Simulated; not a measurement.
# Fe2O6Ba2, PBE +U: a self-consistent calculation at fixed positions

Program: an electronic-structure code (development build), plane waves with its own PAW datasets. The cell is a known structure type with other elements put in, at an estimated volume. It was generated, and needn't be a real material.

## Input

Lengths are in Å, energies in eV and positions fractional. Keys for the starting density, mixing and convergence are left out.

```yaml
crystal:
  lattice:
    - [0.0, 3.89973451, 3.89973451]
    - [3.89973451, 0.0, 3.89973451]
    - [3.89973451, 3.89973451, 0.0]
  atoms:
    - { symbol: Fe, position: [0.0, 0.0, 0.0], spin: 4.0 }
    - { symbol: Fe, position: [0.5, 0.5, 0.5], spin: 4.0 }
    - { symbol: O, position: [0.75, 0.25, 0.25] }
    - { symbol: O, position: [0.25, 0.75, 0.75] }
    - { symbol: O, position: [0.25, 0.75, 0.25] }
    - { symbol: O, position: [0.75, 0.25, 0.75] }
    - { symbol: O, position: [0.25, 0.25, 0.75] }
    - { symbol: O, position: [0.75, 0.75, 0.25] }
    - { symbol: Ba, position: [0.25, 0.25, 0.25] }
    - { symbol: Ba, position: [0.75, 0.75, 0.75] }
kpoints:
  mp_grid: { grid: [4, 4, 4], shift: [0.0, 0.0, 0.0] }
magnetization:
  spin_polarized: true
scf:
  occupations: { method: fermi_dirac, width: 0.099 }
hamiltonian:
  pseudopotentials: { kind: paw }
  xc: pbe
  hubbard:
    projectors: all-electron-ortho-atomic
    sites: [{ species: Fe, l: d, u_eff: 6.98 }]
basis:
  ecutwfc: 420
```

## Result

- Free energy: -24260.9488 eV per cell, -2426.0949 eV per atom (its zero depends on the PAW datasets)
- Energy extrapolated to zero smearing: -24260.8889 eV per cell
- Valence electrons: 88
- k-points at the start of the run: 8
- Spin: collinear
- Total spin moment of the cell: about 8.2 μB

Electrons near each atom are the smooth valence density's integral over a sphere (radii in Å: Fe 1.40, O 0.95, Ba 1.40). The spheres may overlap, only waves up to 11 Å⁻¹ are summed, and the values aren't ionic charges. The spin moments are the program's own, from other spheres that don't overlap.

| Atom | Electrons | Spin moment, μB |
|---|---|---|
| Fe 1 | 16.25 | 3.74 |
| Fe 2 | 16.25 | 3.74 |
| O 3 | 5.69 | -0.01 |
| O 4 | 5.69 | -0.01 |
| O 5 | 5.69 | -0.01 |
| O 6 | 5.69 | -0.01 |
| O 7 | 5.69 | -0.01 |
| O 8 | 5.69 | -0.01 |
| Ba 9 | 7.51 | 0.01 |
| Ba 10 | 7.51 | 0.01 |

Long-wave Fourier components of the smooth valence density, as its integral over the cell times exp(-iG·r), in electrons:

| h k l | d, Å | Re | Im |
|---|---|---|---|
| 0 1 1 | 3.900 | 24.9 | 0.00 |
| 1 0 1 | 3.900 | 24.9 | 0.00 |
| 1 1 0 | 3.900 | 24.9 | 0.00 |
| 0 1 -1 | 2.757 | 18.4 | 0.00 |
| 1 0 -1 | 2.757 | 18.4 | 0.00 |
| 1 1 2 | 2.757 | 18.4 | 0.00 |
| 1 2 1 | 2.757 | 18.4 | 0.00 |
| 1 -1 0 | 2.757 | 18.4 | 0.00 |
| 2 1 1 | 2.757 | 18.4 | 0.00 |
| 0 0 2 | 2.252 | -6.00 | 0.00 |
| 0 2 0 | 2.252 | -6.00 | 0.00 |
| 2 0 0 | 2.252 | -6.00 | 0.00 |
| 2 2 2 | 2.252 | -6.00 | 0.00 |
| 0 2 2 | 1.950 | 35.3 | 0.00 |

This state isn't known to be the ground state.
